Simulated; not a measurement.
# Sb4Ce4Te4, PBE: a self-consistent calculation at fixed positions

Program: an electronic-structure code (development build), plane waves with its own PAW datasets. The cell is strained, with displaced atoms. It was generated, and needn't be a real material.

## Input

Lengths are in Å, energies in eV and positions fractional. Keys for the starting density, mixing and convergence are left out.

```yaml
crystal:
  lattice:
    - [19.357164, -0.182123, 0.100484]
    - [-0.041627, 4.415675, -0.038427]
    - [0.023041, -0.038551, 4.461895]
  atoms:
    - { symbol: Sb, position: [0.500274, 0.763518, 0.215343] }
    - { symbol: Sb, position: [0.00363, 0.297088, 0.739821] }
    - { symbol: Sb, position: [0.002388, 0.759582, 0.26521] }
    - { symbol: Sb, position: [0.498778, 0.272809, 0.744186] }
    - { symbol: Ce, position: [0.359842, 0.252596, 0.257124] }
    - { symbol: Ce, position: [0.138939, 0.744169, 0.759267] }
    - { symbol: Ce, position: [0.85684, 0.235716, 0.197141] }
    - { symbol: Ce, position: [0.63651, 0.773075, 0.721574] }
    - { symbol: Te, position: [0.194761, 0.277057, 0.23975] }
    - { symbol: Te, position: [0.308005, 0.736071, 0.770224] }
    - { symbol: Te, position: [0.68682, 0.243279, 0.233368] }
    - { symbol: Te, position: [0.814648, 0.750488, 0.749026] }
kpoints:
  mp_grid: { grid: [1, 4, 4], shift: [0.5, 0.5, 0.5] }
magnetization:
  spin_polarized: false
scf:
  occupations: { method: fermi_dirac }
  lower_state_search: "off"
hamiltonian:
  pseudopotentials: { kind: paw }
  xc: pbe
basis:
  ecutwfc: 420
```

## Result

- Free energy: -80173.3991 eV per cell, -6681.1166 eV per atom (its zero depends on the PAW datasets)
- Energy extrapolated to zero smearing: -80172.8555 eV per cell
- Valence electrons: 172
- k-points at the start of the run: 8
- Spin: not polarised

Electrons near each atom are the smooth valence density's integral over a sphere (radii in Å: Sb 1.40, Ce 1.40, Te 1.40). The spheres may overlap, only waves up to 11 Å⁻¹ are summed, and the values aren't ionic charges.

| Atom | Electrons |
|---|---|
| Sb 1 | 13.06 |
| Sb 2 | 13.06 |
| Sb 3 | 13.05 |
| Sb 4 | 13.06 |
| Ce 5 | 9.24 |
| Ce 6 | 9.25 |
| Ce 7 | 9.25 |
| Ce 8 | 9.24 |
| Te 9 | 14.18 |
| Te 10 | 14.17 |
| Te 11 | 14.18 |
| Te 12 | 14.20 |

Long-wave Fourier components of the smooth valence density, as the integral over the cell of the density times exp(-iG·r), in electrons:

| h k l | d, Å | Re | Im |
|---|---|---|---|
| 1 0 0 | 19.354 | -0.44 | -1.16 |
| 2 0 0 | 9.677 | 4.75 | -0.51 |
| 3 0 0 | 6.451 | -0.30 | 1.67 |
| 4 0 0 | 4.838 | 20.8 | -3.10 |
| 0 0 1 | 4.461 | 5.03 | 0.58 |
| 0 1 0 | 4.415 | -4.56 | 0.65 |
| 1 0 1 | 4.357 | -1.85 | 0.95 |
| 1 0 -1 | 4.338 | -1.79 | -1.38 |
| 1 -1 0 | 4.322 | -2.93 | 3.53 |
| 1 1 0 | 4.287 | -2.75 | 6.69 |
| 2 0 1 | 4.067 | -8.62 | 3.64 |
| 2 -1 0 | 4.045 | 4.08 | -1.40 |
| 2 0 -1 | 4.036 | 3.44 | 0.99 |
| 2 1 0 | 3.988 | -7.11 | 1.65 |

This state isn't known to be the ground state. Spin polarisation was switched off, and a magnetic state may lie much lower.
